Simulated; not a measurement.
# HoBiLi3Co3In3, PBE: a self-consistent calculation at fixed positions

Program: an electronic-structure code (development build), plane waves with its own PAW datasets. The cell is a stack of two films. It was generated, and needn't be a real material.

## Input

Lengths are in Å, energies in eV and positions fractional. Keys for the starting density, mixing and convergence are left out.

```yaml
crystal:
  lattice:
    - [4.374348, 0.007134, -0.00618]
    - [2.193352, 3.873515, 0.030625]
    - [-0.020753, 0.130738, 14.474824]
  atoms:
    - { symbol: Ho, position: [0.048791, 0.398525, 0.185741] }
    - { symbol: Bi, position: [0.417978, 0.718176, 0.067319] }
    - { symbol: Li, position: [0.255287, 0.719707, 0.442568] }
    - { symbol: Li, position: [0.480703, 0.098236, 0.666058] }
    - { symbol: Li, position: [0.852811, 0.469268, 0.902077] }
    - { symbol: Co, position: [0.565158, 0.063011, 0.320861] }
    - { symbol: Co, position: [0.857043, 0.400154, 0.553465] }
    - { symbol: Co, position: [0.173736, 0.725455, 0.795131] }
    - { symbol: In, position: [0.831314, 0.422482, 0.369542] }
    - { symbol: In, position: [0.196169, 0.760345, 0.608942] }
    - { symbol: In, position: [0.54913, 0.109458, 0.8494] }
kpoints:
  mp_grid: { grid: [5, 5, 2], shift: [0.5, 0.5, 0.0] }
magnetization:
  spin_polarized: false
scf:
  occupations: { method: fermi_dirac }
  lower_state_search: "off"
hamiltonian:
  pseudopotentials: { kind: paw }
  xc: pbe
basis:
  ecutwfc: 420
```

## Result

- Free energy: -56495.4989 eV per cell, -5135.9544 eV per atom (its zero depends on the PAW datasets)
- Energy extrapolated to zero smearing: -56495.0138 eV per cell
- Valence electrons: 135
- k-points at the start of the run: 26
- Spin: not polarised

Electrons near each atom are the smooth valence density's integral over a sphere (radii in Å: Ho 1.40, Bi 1.40, Li 1.40, Co 1.39, In 1.40). The spheres may overlap, only waves up to 11 Å⁻¹ are summed, and the values aren't ionic charges.

| Atom | Electrons |
|---|---|
| Ho 1 | 19.00 |
| Bi 2 | 12.89 |
| Li 3 | 2.91 |
| Li 4 | 2.80 |
| Li 5 | 2.76 |
| Co 6 | 16.39 |
| Co 7 | 16.36 |
| Co 8 | 16.38 |
| In 9 | 11.69 |
| In 10 | 11.64 |
| In 11 | 11.59 |

Long-wave Fourier components of the smooth valence density, as its integral over the cell times exp(-iG·r), in electrons:

| h k l | d, Å | Re | Im |
|---|---|---|---|
| 0 0 1 | 14.473 | -9.90 | -6.14 |
| 0 0 2 | 7.237 | -16.1 | 0.60 |
| 0 0 3 | 4.824 | -13.9 | 7.26 |
| 0 1 0 | 3.869 | -16.4 | 0.15 |
| 1 1 0 | 3.813 | -4.43 | -7.68 |
| 1 0 0 | 3.803 | 6.52 | -3.98 |
| 0 1 1 | 3.755 | -17.3 | 17.0 |
| 0 1 -1 | 3.722 | 26.6 | 3.01 |
| 1 1 1 | 3.693 | -18.7 | 37.4 |
| 1 0 -1 | 3.688 | -25.0 | -17.2 |
| 1 1 -1 | 3.682 | 12.4 | -20.0 |
| 1 0 1 | 3.668 | 3.52 | -14.6 |
| 0 0 4 | 3.618 | -21.8 | -38.4 |
| 0 1 2 | 3.438 | -3.10 | 23.3 |

This state isn't known to be the ground state.
